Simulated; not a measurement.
# TiPt8, BLYP: a self-consistent calculation at fixed positions

Program: an electronic-structure code (development build), plane waves with its own PAW datasets. The cell is a crystal's, with a point defect. It was generated, and needn't be a real material.

## Input

Lengths are in Å, energies in eV and positions fractional. Keys for the starting density, mixing and convergence are left out.

```yaml
crystal:
  lattice:
    - [0.038479, 0.12876, 3.984569]
    - [4.245477, -4.001811, 1.896003]
    - [4.180043, 3.974856, -1.813931]
  atoms:
    - { symbol: Ti, position: [0.345877, 0.974544, 0.67802] }
    - { symbol: Pt, position: [0.328613, 0.339011, 0.004598] }
    - { symbol: Pt, position: [0.668464, 0.019032, 0.339208] }
    - { symbol: Pt, position: [0.668541, 0.662955, 0.015539] }
    - { symbol: Pt, position: [0.997142, 0.01532, 0.000606] }
    - { symbol: Pt, position: [0.974624, 0.328663, 0.320306] }
    - { symbol: Pt, position: [0.295506, 0.678316, 0.320627] }
    - { symbol: Pt, position: [0.002523, 0.68059, 0.663387] }
    - { symbol: Pt, position: [0.680733, 0.329546, 0.689423] }
kpoints:
  mp_grid: { grid: [5, 3, 3], shift: [0.0, 0.5, 0.5] }
magnetization:
  spin_polarized: false
scf:
  occupations: { method: fermi_dirac, width: 0.0258 }
  lower_state_search: "off"
hamiltonian:
  pseudopotentials: { kind: paw }
  xc: blyp
basis:
  ecutwfc: 420
```

## Result

- Free energy: -102900.2982 eV per cell, -11433.3665 eV per atom (its zero depends on the PAW datasets)
- Energy extrapolated to zero smearing: -102900.2881 eV per cell
- Valence electrons: 156
- k-points at the start of the run: 23
- Spin: not polarised

Electrons near each atom are the smooth valence density's integral over a sphere (radii in Å: Ti 1.40, Pt 1.40). The spheres may overlap, only waves up to 11 Å⁻¹ are summed, and the values aren't ionic charges.

| Atom | Electrons |
|---|---|
| Ti 1 | 11.07 |
| Pt 2 | 17.24 |
| Pt 3 | 17.20 |
| Pt 4 | 17.21 |
| Pt 5 | 17.26 |
| Pt 6 | 17.20 |
| Pt 7 | 17.17 |
| Pt 8 | 17.15 |
| Pt 9 | 17.14 |

Long-wave Fourier components of the smooth valence density, as its integral over the cell times exp(-iG·r), in electrons:

| h k l | d, Å | Re | Im |
|---|---|---|---|
| 0 1 0 | 5.858 | -3.47 | -0.86 |
| 0 0 1 | 5.814 | 6.65 | -6.32 |
| 0 1 1 | 4.212 | -2.17 | -5.60 |
| 0 1 -1 | 4.046 | 0.04 | -0.68 |
| 1 0 0 | 3.667 | 5.78 | 5.43 |
| 1 1 0 | 3.624 | 7.52 | 3.96 |
| 1 0 -1 | 3.570 | 0.82 | -2.10 |
| 1 1 -1 | 3.479 | 0.82 | -6.60 |
| 0 2 0 | 2.929 | -7.13 | -0.79 |
| 0 0 2 | 2.907 | -3.40 | 0.99 |
| 1 1 1 | 2.786 | -2.58 | -3.13 |
| 1 0 1 | 2.780 | -4.53 | -2.46 |
| 1 -1 0 | 2.764 | -4.47 | 2.24 |
| 1 -1 -1 | 2.746 | 5.64 | -1.77 |

This state isn't known to be the ground state.
